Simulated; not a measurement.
# Li2AuTlAgMgAs, a composed functional: a self-consistent calculation at fixed positions

Program: an electronic-structure code (development build), plane waves with its own PAW datasets. The cell is a stack of two films. It was generated, and needn't be a real material.

## Input

Lengths are in Å, energies in eV and positions fractional. Keys for the starting density, mixing and convergence are left out.

```yaml
crystal:
  lattice:
    - [4.571829, -0.117536, -0.182413]
    - [2.387703, -3.902842, -0.041441]
    - [-0.334021, -0.105224, 8.584395]
  atoms:
    - { symbol: Li, position: [0.961247, 0.789644, 0.06897] }
    - { symbol: Au, position: [0.609839, 0.496076, 0.300623] }
    - { symbol: Li, position: [0.274561, 0.187098, 0.179546] }
    - { symbol: Tl, position: [0.944991, 0.813495, 0.423331] }
    - { symbol: Ag, position: [0.540715, 0.243159, 0.878897] }
    - { symbol: Mg, position: [0.20225, 0.925518, 0.786781] }
    - { symbol: As, position: [0.534856, 0.246927, 0.574664] }
kpoints:
  mp_grid: { grid: [5, 5, 2], shift: [0.5, 0.0, 0.5] }
magnetization:
  spin_polarized: false
scf:
  occupations: { method: cold, width: 0.0414 }
  lower_state_search: "off"
hamiltonian:
  pseudopotentials: { kind: paw }
  xc: { exchange: r2scan, correlation: pbesol }
basis:
  ecutwfc: 500
```

## Result

- Free energy: -39471.4581 eV per cell, -5638.7797 eV per atom (its zero depends on the PAW datasets)
- Energy extrapolated to zero smearing: -39471.4580 eV per cell
- Valence electrons: 82
- k-points at the start of the run: 25
- Spin: not polarised

Electrons near each atom are the smooth valence density's integral over a sphere (radii in Å: Li 1.40, Au 1.40, Tl 1.40, Ag 1.40, Mg 1.40, As 1.40). The spheres may overlap, only waves up to 11 Å⁻¹ are summed, and the values aren't ionic charges.

| Atom | Electrons |
|---|---|
| Li 1 | 2.63 |
| Au 2 | 17.90 |
| Li 3 | 2.59 |
| Tl 4 | 11.54 |
| Ag 5 | 18.15 |
| Mg 6 | 8.80 |
| As 7 | 14.29 |

Long-wave Fourier components of the smooth valence density, as its integral over the cell times exp(-iG·r), in electrons:

| h k l | d, Å | Re | Im |
|---|---|---|---|
| 0 0 1 | 8.562 | -9.88 | 1.87 |
| 0 0 2 | 4.281 | -5.91 | 22.2 |
| 1 1 0 | 4.014 | 20.7 | 22.0 |
| 0 1 0 | 3.839 | -1.60 | -15.0 |
| 1 0 0 | 3.829 | -24.2 | 9.14 |
| 1 1 -1 | 3.714 | 10.1 | -3.64 |
| 1 0 -1 | 3.606 | -12.9 | -0.35 |
| 1 1 1 | 3.559 | -15.9 | -4.35 |
| 0 1 1 | 3.541 | 17.7 | 12.5 |
| 0 1 -1 | 3.467 | -9.62 | -22.1 |
| 1 0 1 | 3.394 | 9.47 | -12.8 |
| 1 1 -2 | 3.013 | -6.73 | 11.9 |
| 1 0 -2 | 2.977 | 9.57 | 8.45 |
| 0 1 2 | 2.899 | 3.17 | -5.65 |

This state isn't known to be the ground state.
